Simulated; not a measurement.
# Ni4Sb4Se4, PBE: a self-consistent calculation at fixed positions

Program: an electronic-structure code (development build), plane waves with its own PAW datasets. The cell is strained, with displaced atoms. It was generated, and needn't be a real material.

## Input

Lengths are in Å, energies in eV and positions fractional. Keys for the starting density, mixing and convergence are left out.

```yaml
crystal:
  lattice:
    - [5.952583, 4.1e-05, 0.044538]
    - [4.1e-05, 6.081096, -0.107151]
    - [0.044538, -0.107151, 6.030576]
  atoms:
    - { symbol: Ni, position: [0.983708, 0.004635, 0.996785] }
    - { symbol: Ni, position: [0.52456, 0.019561, 0.489308] }
    - { symbol: Ni, position: [0.479817, 0.511185, 0.029134] }
    - { symbol: Ni, position: [0.022562, 0.486757, 0.505824] }
    - { symbol: Sb, position: [0.642717, 0.621809, 0.623446] }
    - { symbol: Sb, position: [0.842755, 0.369319, 0.122324] }
    - { symbol: Sb, position: [0.131529, 0.857556, 0.369095] }
    - { symbol: Sb, position: [0.370583, 0.12576, 0.878275] }
    - { symbol: Se, position: [0.361611, 0.37502, 0.360305] }
    - { symbol: Se, position: [0.111677, 0.63049, 0.879534] }
    - { symbol: Se, position: [0.877994, 0.114088, 0.607512] }
    - { symbol: Se, position: [0.621336, 0.868497, 0.151758] }
kpoints:
  mp_grid: { grid: [3, 3, 3], shift: [0.5, 0.0, 0.0] }
magnetization:
  spin_polarized: false
scf:
  occupations: { method: fermi_dirac }
  lower_state_search: "off"
hamiltonian:
  pseudopotentials: { kind: paw }
  xc: pbe
basis:
  ecutwfc: 420
```

## Result

- Free energy: -71175.7676 eV per cell, -5931.3140 eV per atom (its zero depends on the PAW datasets)
- Energy extrapolated to zero smearing: -71175.6704 eV per cell
- Valence electrons: 196
- k-points at the start of the run: 14
- Spin: not polarised

Electrons near each atom are the smooth valence density's integral over a sphere (radii in Å: Ni 1.38, Sb 1.40, Se 1.40). The spheres may overlap, only waves up to 11 Å⁻¹ are summed, and the values aren't ionic charges.

| Atom | Electrons |
|---|---|
| Ni 1 | 17.90 |
| Ni 2 | 17.99 |
| Ni 3 | 18.01 |
| Ni 4 | 18.00 |
| Sb 5 | 13.09 |
| Sb 6 | 13.19 |
| Sb 7 | 13.17 |
| Sb 8 | 13.12 |
| Se 9 | 15.22 |
| Se 10 | 15.12 |
| Se 11 | 15.19 |
| Se 12 | 15.18 |

Long-wave Fourier components of the smooth valence density, as its integral over the cell times exp(-iG·r), in electrons:

| h k l | d, Å | Re | Im |
|---|---|---|---|
| 0 1 0 | 6.078 | -0.37 | -0.89 |
| 0 0 1 | 6.027 | -1.26 | -7.57 |
| 1 0 0 | 5.952 | 0.68 | 1.39 |
| 0 1 -1 | 4.358 | -2.00 | 4.16 |
| 1 0 1 | 4.267 | -1.58 | 9.44 |
| 1 1 0 | 4.253 | 0.44 | 11.3 |
| 1 -1 0 | 4.252 | 0.11 | 8.92 |
| 0 1 1 | 4.206 | -1.10 | 7.06 |
| 1 0 -1 | 4.204 | -0.82 | -13.2 |
| 1 -1 1 | 3.534 | 31.5 | -7.36 |
| 1 1 -1 | 3.499 | 28.7 | -2.45 |
| 1 1 1 | 3.452 | 31.0 | -4.13 |
| 1 -1 -1 | 3.418 | 23.8 | -0.09 |
| 0 2 0 | 3.039 | 51.7 | -3.96 |

This state isn't known to be the ground state.
